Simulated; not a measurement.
# Ni2TiGa, PBEsol: a self-consistent calculation at fixed positions

Program: an electronic-structure code (development build), plane waves with its own PAW datasets. The cell is strained, with displaced atoms. It was generated, and needn't be a real material.

## Input

Lengths are in Å, energies in eV and positions fractional. Keys for the starting density, mixing and convergence are left out.

```yaml
crystal:
  lattice:
    - [-0.055029, 2.872667, 2.99283]
    - [2.900184, -0.036981, 2.974782]
    - [2.918758, 2.873194, -0.055556]
  atoms:
    - { symbol: Ni, position: [0.29476, 0.265322, 0.178074], spin: 2, spin_axis: [1.0, 0.0, 0.0] }
    - { symbol: Ni, position: [0.75416, 0.814603, 0.824982], spin: 2, spin_axis: [1.0, 0.0, 0.0] }
    - { symbol: Ti, position: [0.454607, 0.568958, 0.444439], spin: 1, spin_axis: [1.0, 0.0, 0.0] }
    - { symbol: Ga, position: [0.031554, 0.002323, 0.046445] }
kpoints:
  mp_grid: { grid: [5, 5, 5], shift: [0.5, 0.5, 0.0] }
magnetization:
  noncollinear: true
  spin_orbit: false
  spin_spiral: { q: [0.243, -0.064, 0.077] }
scf:
  occupations: { method: fermi_dirac, width: 0.0134 }
hamiltonian:
  pseudopotentials: { kind: paw }
  xc: pbesol
basis:
  ecutwfc: 420
```

## Result

- Free energy: -17827.9581 eV per cell, -4456.9895 eV per atom (its zero depends on the PAW datasets)
- Energy extrapolated to zero smearing: -17827.9576 eV per cell
- Valence electrons: 61
- k-points at the start of the run: 63
- Spin: spinor wavefunctions, with every site's spin moment under 0.01 μB

Electrons near each atom are the smooth valence density's integral over a sphere (radii in Å: Ni 1.38, Ti 1.40, Ga 1.40). The spheres may overlap, only waves up to 11 Å⁻¹ are summed, and the values aren't ionic charges.

| Atom | Electrons |
|---|---|
| Ni 1 | 18.12 |
| Ni 2 | 18.10 |
| Ti 3 | 11.31 |
| Ga 4 | 12.63 |

Long-wave Fourier components of the smooth valence density, as the integral over the cell of the density times exp(-iG·r), in electrons:

| h k l | d, Å | Re | Im |
|---|---|---|---|
| 1 0 0 | 3.428 | -1.81 | -3.66 |
| 0 0 1 | 3.428 | 14.7 | -5.72 |
| 0 1 0 | 3.402 | 6.77 | 2.13 |
| 1 1 1 | 3.345 | -11.7 | -0.84 |
| 1 1 0 | 3.011 | -8.93 | 7.75 |
| 0 1 1 | 2.936 | -5.50 | 2.36 |
| 1 0 1 | 2.891 | -11.5 | 4.15 |
| 1 0 -1 | 2.129 | 30.4 | -2.26 |
| 0 1 -1 | 2.099 | 30.5 | -6.49 |
| 1 2 1 | 2.076 | 24.6 | -15.3 |
| 1 -1 0 | 2.073 | 31.3 | 3.98 |
| 2 1 1 | 2.072 | 26.8 | -13.0 |
| 1 1 2 | 2.047 | 20.3 | -7.52 |
| 1 1 -1 | 1.821 | -4.71 | 5.60 |

This state isn't known to be the ground state.
